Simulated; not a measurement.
# Sn4Y2, PBE: a self-consistent calculation at fixed positions

Program: an electronic-structure code (development build), plane waves with its own PAW datasets. The cell is a known structure type with other elements put in, at an estimated volume. It was generated, and needn't be a real material.

## Input

Lengths are in Å, energies in eV and positions fractional. Keys for the starting density, mixing and convergence are left out.

```yaml
crystal:
  lattice:
    - [4.399472, 0.0, 0.0]
    - [2.199736, -8.409566, 0.0]
    - [0.0, 0.0, -4.316668]
  atoms:
    - { symbol: Sn, position: [0.4401, 0.1198, 0.75] }
    - { symbol: Sn, position: [0.5599, 0.8802, 0.25] }
    - { symbol: Sn, position: [0.7492, 0.5016, 0.75] }
    - { symbol: Sn, position: [0.2508, 0.4984, 0.25] }
    - { symbol: "Y", position: [0.1034, 0.7932, 0.75] }
    - { symbol: "Y", position: [0.8966, 0.2068, 0.25] }
kpoints:
  mp_grid: { grid: [4, 2, 4], shift: [0.5, 0.0, 0.0] }
magnetization:
  spin_polarized: false
scf:
  occupations: { method: fermi_dirac }
  lower_state_search: "off"
hamiltonian:
  pseudopotentials: { kind: paw }
  xc: pbe
basis:
  ecutwfc: 420
```

## Result

- Free energy: -31797.8375 eV per cell, -5299.6396 eV per atom (its zero depends on the PAW datasets)
- Energy extrapolated to zero smearing: -31797.7896 eV per cell
- Valence electrons: 78
- k-points at the start of the run: 12
- Spin: not polarised

Electrons near each atom are the smooth valence density's integral over a sphere (radii in Å: Sn 1.40, Y 1.40). The spheres may overlap, only waves up to 11 Å⁻¹ are summed, and the values aren't ionic charges.

| Atom | Electrons |
|---|---|
| Sn 1 | 12.32 |
| Sn 2 | 12.32 |
| Sn 3 | 12.25 |
| Sn 4 | 12.25 |
| Y 5 | 8.87 |
| Y 6 | 8.87 |

Long-wave Fourier components of the smooth valence density, as its integral over the cell times exp(-iG·r), in electrons:

| h k l | d, Å | Re | Im |
|---|---|---|---|
| 0 1 0 | 8.410 | -1.72 | 0.00 |
| 1 0 0 | 4.256 | -7.92 | 0.00 |
| 1 1 0 | 4.256 | -7.90 | 0.00 |
| 0 2 0 | 4.205 | 9.62 | 0.00 |
| 0 1 1 | 3.840 | 0.41 | 0.00 |
| 0 1 -1 | 3.840 | -0.41 | 0.00 |
| 1 2 0 | 3.461 | -12.0 | 0.00 |
| 1 -1 0 | 3.461 | -12.0 | 0.00 |
| 1 0 1 | 3.031 | -4.08 | 0.00 |
| 1 0 -1 | 3.031 | 4.08 | 0.00 |
| 1 1 1 | 3.031 | 4.06 | 0.00 |
| 1 1 -1 | 3.031 | -4.06 | 0.00 |
| 0 2 1 | 3.012 | 11.3 | 0.00 |
| 0 2 -1 | 3.012 | -11.3 | 0.00 |

This state isn't known to be the ground state.
